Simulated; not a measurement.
# Tl6N2Li12, LDA: a self-consistent calculation at fixed positions

Program: an electronic-structure code (development build), plane waves with its own PAW datasets. The cell is a slab in vacuum. It was generated, and needn't be a real material.

## Input

Lengths are in Å, energies in eV and positions fractional. Keys for the starting density, mixing and convergence are left out.

```yaml
crystal:
  lattice:
    - [6.39028, 0.0, 0.0]
    - [3.027334, -5.33481, 0.0]
    - [0.0, 0.0, 23.55181513]
  atoms:
    - { symbol: Tl, position: [0.26846, 0.279142, 0.46589572] }
    - { symbol: Tl, position: [0.586261, 0.611687, 0.69207945] }
    - { symbol: Tl, position: [0.919053, 0.978066, 0.40780594] }
    - { symbol: Tl, position: [0.245473, 0.300346, 0.63630213] }
    - { symbol: Tl, position: [0.312643, 0.277145, 0.30792055] }
    - { symbol: Tl, position: [0.612083, 0.605355, 0.51829853] }
    - { symbol: "N", position: [0.61798, 0.620799, 0.34698437] }
    - { symbol: "N", position: [0.908835, 0.96364, 0.58029195] }
    - { symbol: Li, position: [0.375654, 0.757656, 0.3185997] }
    - { symbol: Li, position: [0.708331, 0.080239, 0.53563204] }
    - { symbol: Li, position: [0.744601, 0.726548, 0.3119993] }
    - { symbol: Li, position: [0.049117, 0.077046, 0.54215104] }
    - { symbol: Li, position: [0.848281, 0.494298, 0.39805726] }
    - { symbol: Li, position: [0.156256, 0.846125, 0.62167958] }
    - { symbol: Li, position: [0.475191, 0.547107, 0.40053253] }
    - { symbol: Li, position: [0.807976, 0.858095, 0.62508343] }
    - { symbol: Li, position: [0.758418, 0.371692, 0.31685329] }
    - { symbol: Li, position: [0.077465, 0.701785, 0.54246814] }
    - { symbol: Li, position: [0.485293, 0.86641, 0.39622944] }
    - { symbol: Li, position: [0.787624, 0.21454, 0.62199384] }
kpoints:
  mp_grid: { grid: [3, 4, 1], shift: [0.0, 0.5, 0.0] }
magnetization:
  spin_polarized: false
scf:
  occupations: { method: fermi_dirac }
hamiltonian:
  pseudopotentials: { kind: paw }
  xc: lda
basis:
  ecutwfc: 420
```

## Result

- Free energy: -70044.3038 eV per cell, -3502.2152 eV per atom (its zero depends on the PAW datasets)
- Energy extrapolated to zero smearing: -70044.2131 eV per cell
- Valence electrons: 124
- k-points at the start of the run: 6
- Spin: not polarised

Electrons near each atom are the smooth valence density's integral over a sphere (radii in Å: Tl 1.40, N 1.02, Li 1.40). The spheres may overlap, only waves up to 11 Å⁻¹ are summed, and the values aren't ionic charges.

| Atom | Electrons |
|---|---|
| Tl 1 | 11.28 |
| Tl 2 | 11.21 |
| Tl 3 | 11.25 |
| Tl 4 | 11.22 |
| Tl 5 | 11.23 |
| Tl 6 | 11.25 |
| N 7 | 5.25 |
| N 8 | 5.24 |
| Li 9 | 4.32 |
| Li 10 | 4.21 |
| Li 11 | 4.27 |
| Li 12 | 3.83 |
| Li 13 | 3.51 |
| Li 14 | 3.70 |
| Li 15 | 3.55 |
| Li 16 | 4.19 |
| Li 17 | 4.26 |
| Li 18 | 3.67 |
| Li 19 | 3.58 |
| Li 20 | 3.79 |

Long-wave Fourier components of the smooth valence density, as its integral over the cell times exp(-iG·r), in electrons:

| h k l | d, Å | Re | Im |
|---|---|---|---|
| 0 0 1 | 23.552 | -86.6 | -5.27 |
| 0 0 2 | 11.776 | 13.5 | 3.73 |
| 0 0 3 | 7.851 | 26.7 | 1.83 |
| 0 0 4 | 5.888 | -14.9 | -3.28 |
| 1 0 0 | 5.558 | -10.8 | 0.04 |
| 1 0 1 | 5.409 | -1.00 | 0.09 |
| 1 0 -1 | 5.409 | 5.28 | -2.51 |
| 1 1 0 | 5.406 | -4.53 | -6.75 |
| 0 1 0 | 5.335 | -9.56 | -4.58 |
| 1 1 1 | 5.269 | 4.12 | 7.49 |
| 1 1 -1 | 5.269 | -2.88 | -3.64 |
| 0 1 1 | 5.203 | -2.90 | 0.67 |
| 0 1 -1 | 5.203 | 7.38 | 5.57 |
| 1 0 2 | 5.026 | 10.1 | -0.61 |

This state isn't known to be the ground state.
